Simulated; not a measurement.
# CsO8PdSe2, a composed functional: a self-consistent calculation at fixed positions

Program: an electronic-structure code (development build), plane waves with its own PAW datasets. The cell is a known structure type with other elements put in, then strained and with its atoms displaced. It was generated, and needn't be a real material.

## Input

Lengths are in Å, energies in eV and positions fractional. Keys for the starting density, mixing and convergence are left out.

```yaml
crystal:
  lattice:
    - [0.071834, 5.032279, 0.038025]
    - [5.183156, -2.442013, -0.047638]
    - [3.221605, -0.002897, -6.732414]
  atoms:
    - { symbol: Cs, position: [0.503455, 0.99978, 0.498715] }
    - { symbol: O, position: [0.693295, 0.364362, 0.068278] }
    - { symbol: O, position: [0.351303, 0.66006, 0.931283] }
    - { symbol: Pd, position: [0.97762, 0.001822, 0.996877] }
    - { symbol: O, position: [0.367849, 0.232832, 0.792199] }
    - { symbol: O, position: [0.141795, 0.770242, 0.198367] }
    - { symbol: O, position: [0.627802, 0.751404, 0.202258] }
    - { symbol: O, position: [0.872594, 0.235251, 0.790234] }
    - { symbol: Se, position: [0.704868, 0.407854, 0.829981] }
    - { symbol: Se, position: [0.308296, 0.580953, 0.161177] }
    - { symbol: O, position: [0.846568, 0.706664, 0.677131] }
    - { symbol: O, position: [0.14546, 0.28882, 0.331489] }
kpoints:
  mp_grid: { grid: [4, 4, 3], shift: [0.0, 0.5, 0.0] }
magnetization:
  spin_polarized: false
scf:
  occupations: { method: fermi_dirac }
  lower_state_search: "off"
hamiltonian:
  pseudopotentials: { kind: paw }
  xc: { exchange: { slater: 0.11, rpbe: 0.89 }, correlation: lyp }
basis:
  ecutwfc: 420
```

## Result

- Free energy: -28053.6339 eV per cell, -2337.8028 eV per atom (its zero depends on the PAW datasets)
- Energy extrapolated to zero smearing: -28053.5437 eV per cell
- Valence electrons: 107
- k-points at the start of the run: 24
- Spin: not polarised

Electrons near each atom are the smooth valence density's integral over a sphere (radii in Å: Cs 1.40, O 0.95, Pd 1.40, Se 1.40). The spheres may overlap, only waves up to 11 Å⁻¹ are summed, and the values aren't ionic charges.

| Atom | Electrons |
|---|---|
| Cs 1 | 6.72 |
| O 2 | 5.70 |
| O 3 | 5.86 |
| Pd 4 | 17.75 |
| O 5 | 5.79 |
| O 6 | 5.75 |
| O 7 | 5.92 |
| O 8 | 5.90 |
| Se 9 | 18.86 |
| Se 10 | 19.15 |
| O 11 | 6.05 |
| O 12 | 5.98 |

Long-wave Fourier components of the smooth valence density, as its integral over the cell times exp(-iG·r), in electrons:

| h k l | d, Å | Re | Im |
|---|---|---|---|
| 0 0 1 | 6.714 | 35.0 | 0.97 |
| 0 1 1 | 5.009 | 13.0 | 1.81 |
| 0 1 0 | 4.694 | -9.33 | -0.43 |
| 1 0 0 | 4.494 | 1.81 | 2.88 |
| 1 -1 0 | 4.376 | 5.80 | 2.95 |
| 1 0 1 | 4.127 | -16.7 | 2.77 |
| 1 -1 -1 | 4.094 | -14.8 | 3.62 |
| 0 1 2 | 3.565 | 45.3 | 3.21 |
| 1 0 -1 | 3.437 | 27.8 | 1.05 |
| 0 0 2 | 3.357 | -9.88 | -0.57 |
| 1 -1 1 | 3.349 | 28.6 | 1.48 |
| 0 1 -1 | 3.239 | -20.8 | 0.25 |
| 1 -1 -2 | 2.995 | -0.96 | 3.18 |
| 1 0 2 | 2.984 | 0.37 | 1.53 |

This state isn't known to be the ground state.
